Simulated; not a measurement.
# As2Mn2Rb2, r2SCAN: a self-consistent calculation at fixed positions

Program: an electronic-structure code (development build), plane waves with its own PAW datasets. The cell is strained, with displaced atoms. It was generated, and needn't be a real material.

## Input

Lengths are in Å, energies in eV and positions fractional. Keys for the starting density, mixing and convergence are left out.

```yaml
crystal:
  lattice:
    - [4.460935, 0.058886, 0.069495]
    - [0.058886, 4.58793, 0.117737]
    - [0.127366, 0.215779, 7.933161]
  atoms:
    - { symbol: As, position: [0.025492, 0.55134, 0.16725] }
    - { symbol: As, position: [0.504061, 0.038595, 0.825616] }
    - { symbol: Mn, position: [0.992691, 0.988981, 0.98981] }
    - { symbol: Mn, position: [0.504157, 0.496414, 0.993054] }
    - { symbol: Rb, position: [0.968406, 0.456069, 0.668063] }
    - { symbol: Rb, position: [0.521121, 0.959487, 0.363038] }
kpoints:
  mp_grid: { grid: [4, 4, 3], shift: [0.5, 0.0, 0.5] }
magnetization:
  spin_polarized: false
scf:
  occupations: { method: gaussian, width: 0.2072 }
  lower_state_search: "off"
hamiltonian:
  pseudopotentials: { kind: paw }
  xc: r2scan
basis:
  ecutwfc: 500
```

## Result

- Free energy: -24090.8009 eV per cell, -4015.1335 eV per atom (its zero depends on the PAW datasets)
- Energy extrapolated to zero smearing: -24090.6899 eV per cell
- Valence electrons: 78
- k-points at the start of the run: 24
- Spin: not polarised

Electrons near each atom are the smooth valence density's integral over a sphere (radii in Å: As 1.40, Mn 1.40, Rb 1.40). The spheres may overlap, only waves up to 11 Å⁻¹ are summed, and the values aren't ionic charges.

| Atom | Electrons |
|---|---|
| As 1 | 14.09 |
| As 2 | 14.13 |
| Mn 3 | 14.25 |
| Mn 4 | 14.18 |
| Rb 5 | 7.52 |
| Rb 6 | 7.48 |

Long-wave Fourier components of the smooth valence density, as the integral over the cell of the density times exp(-iG·r), in electrons:

| h k l | d, Å | Re | Im |
|---|---|---|---|
| 0 0 1 | 7.922 | 32.9 | 2.71 |
| 0 1 0 | 4.582 | 0.29 | 1.41 |
| 1 0 0 | 4.458 | -0.23 | 1.24 |
| 0 1 1 | 4.059 | 6.96 | 12.5 |
| 0 0 2 | 3.961 | 7.00 | 2.69 |
| 1 0 1 | 3.937 | -1.06 | -12.4 |
| 0 1 -1 | 3.880 | -9.19 | -10.5 |
| 1 0 -1 | 3.835 | 3.55 | 10.5 |
| 1 1 0 | 3.236 | -6.58 | 6.40 |
| 1 -1 0 | 3.156 | -7.66 | -2.74 |
| 0 1 2 | 3.077 | 3.19 | 25.2 |
| 1 1 1 | 3.059 | 19.6 | 6.23 |
| 1 0 2 | 3.007 | -2.22 | -23.0 |
| 1 -1 -1 | 2.947 | 14.3 | -4.01 |

This state isn't known to be the ground state. Spin polarisation was switched off, and a magnetic state may lie much lower.
